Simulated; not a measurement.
# B16Au8, r2SCAN: a self-consistent calculation at fixed positions

Program: an electronic-structure code (development build), plane waves with its own PAW datasets. The cell is strained, with displaced atoms. It was generated, and needn't be a real material.

## Input

Lengths are in Å, energies in eV and positions fractional. Keys for the starting density, mixing and convergence are left out.

```yaml
crystal:
  lattice:
    - [4.710657, 2.711776, 0.022809]
    - [-3.164642, 5.465475, 0.01276]
    - [1.600738, -2.705587, 6.855228]
  atoms:
    - { symbol: B, position: [0.677998, 0.119826, 0.246018] }
    - { symbol: B, position: [0.667995, 0.630873, 0.253594] }
    - { symbol: B, position: [0.154751, 0.123238, 0.749087] }
    - { symbol: B, position: [0.167886, 0.372347, 0.2578] }
    - { symbol: B, position: [0.159019, 0.627755, 0.7522] }
    - { symbol: B, position: [0.167178, 0.869151, 0.249873] }
    - { symbol: B, position: [0.668262, 0.359013, 0.738287] }
    - { symbol: B, position: [0.662077, 0.856419, 0.753419] }
    - { symbol: B, position: [0.327018, 0.124255, 0.240151] }
    - { symbol: B, position: [0.336857, 0.609636, 0.249935] }
    - { symbol: B, position: [0.830368, 0.124052, 0.753831] }
    - { symbol: B, position: [0.82552, 0.371833, 0.242438] }
    - { symbol: B, position: [0.829739, 0.621443, 0.746126] }
    - { symbol: B, position: [0.828427, 0.870492, 0.240456] }
    - { symbol: B, position: [0.337942, 0.379572, 0.753299] }
    - { symbol: B, position: [0.330167, 0.869877, 0.756294] }
    - { symbol: Au, position: [0.006642, 0.99867, 0.001618] }
    - { symbol: Au, position: [0.994596, 0.503026, 0.003862] }
    - { symbol: Au, position: [0.49697, 0.009005, 0.502408] }
    - { symbol: Au, position: [0.510156, 0.247771, 0.998464] }
    - { symbol: Au, position: [0.49701, 0.494281, 0.492948] }
    - { symbol: Au, position: [0.500262, 0.756135, 0.00251] }
    - { symbol: Au, position: [0.011828, 0.251391, 0.505547] }
    - { symbol: Au, position: [0.993244, 0.760283, 0.509608] }
kpoints:
  mp_grid: { grid: [4, 3, 3], shift: [0.0, 0.0, 0.5] }
magnetization:
  spin_polarized: false
scf:
  occupations: { method: fermi_dirac }
  lower_state_search: "off"
hamiltonian:
  pseudopotentials: { kind: paw }
  xc: r2scan
basis:
  ecutwfc: 500
```

## Result

- Free energy: -107790.1844 eV per cell, -4491.2577 eV per atom (its zero depends on the PAW datasets)
- Energy extrapolated to zero smearing: -107790.0310 eV per cell
- Valence electrons: 200
- k-points at the start of the run: 19
- Spin: not polarised

Electrons near each atom are the smooth valence density's integral over a sphere (radii in Å: B 1.15, Au 1.40). The spheres may overlap, only waves up to 11 Å⁻¹ are summed, and the values aren't ionic charges.

| Atom | Electrons |
|---|---|
| B 1 | 3.13 |
| B 2 | 3.17 |
| B 3 | 3.09 |
| B 4 | 3.18 |
| B 5 | 3.16 |
| B 6 | 3.03 |
| B 7 | 3.16 |
| B 8 | 3.16 |
| B 9 | 3.12 |
| B 10 | 3.11 |
| B 11 | 3.16 |
| B 12 | 3.12 |
| B 13 | 3.20 |
| B 14 | 3.19 |
| B 15 | 3.07 |
| B 16 | 3.12 |
| Au 17 | 18.11 |
| Au 18 | 18.06 |
| Au 19 | 18.04 |
| Au 20 | 18.08 |
| Au 21 | 18.08 |
| Au 22 | 18.10 |
| Au 23 | 18.07 |
| Au 24 | 18.06 |

Long-wave Fourier components of the smooth valence density, as its integral over the cell times exp(-iG·r), in electrons:

| h k l | d, Å | Re | Im |
|---|---|---|---|
| 0 0 1 | 6.861 | 0.40 | 0.44 |
| 0 1 0 | 5.746 | 1.55 | -0.95 |
| 0 1 -1 | 5.728 | 0.62 | 0.86 |
| 1 0 0 | 5.435 | 0.08 | 0.17 |
| 1 0 1 | 4.278 | 0.02 | 3.33 |
| 1 0 -1 | 4.243 | 0.12 | 0.34 |
| 1 -1 1 | 3.954 | -3.21 | -1.07 |
| 1 1 0 | 3.951 | -0.45 | 0.66 |
| 1 -1 0 | 3.946 | 1.15 | -2.37 |
| 1 1 -1 | 3.931 | 1.42 | -1.58 |
| 0 1 1 | 3.712 | 0.19 | 2.76 |
| 0 1 -2 | 3.697 | 0.65 | 0.29 |
| 0 0 2 | 3.431 | 76.7 | -3.12 |
| 0 2 -1 | 3.158 | -0.07 | 1.53 |

This state isn't known to be the ground state.
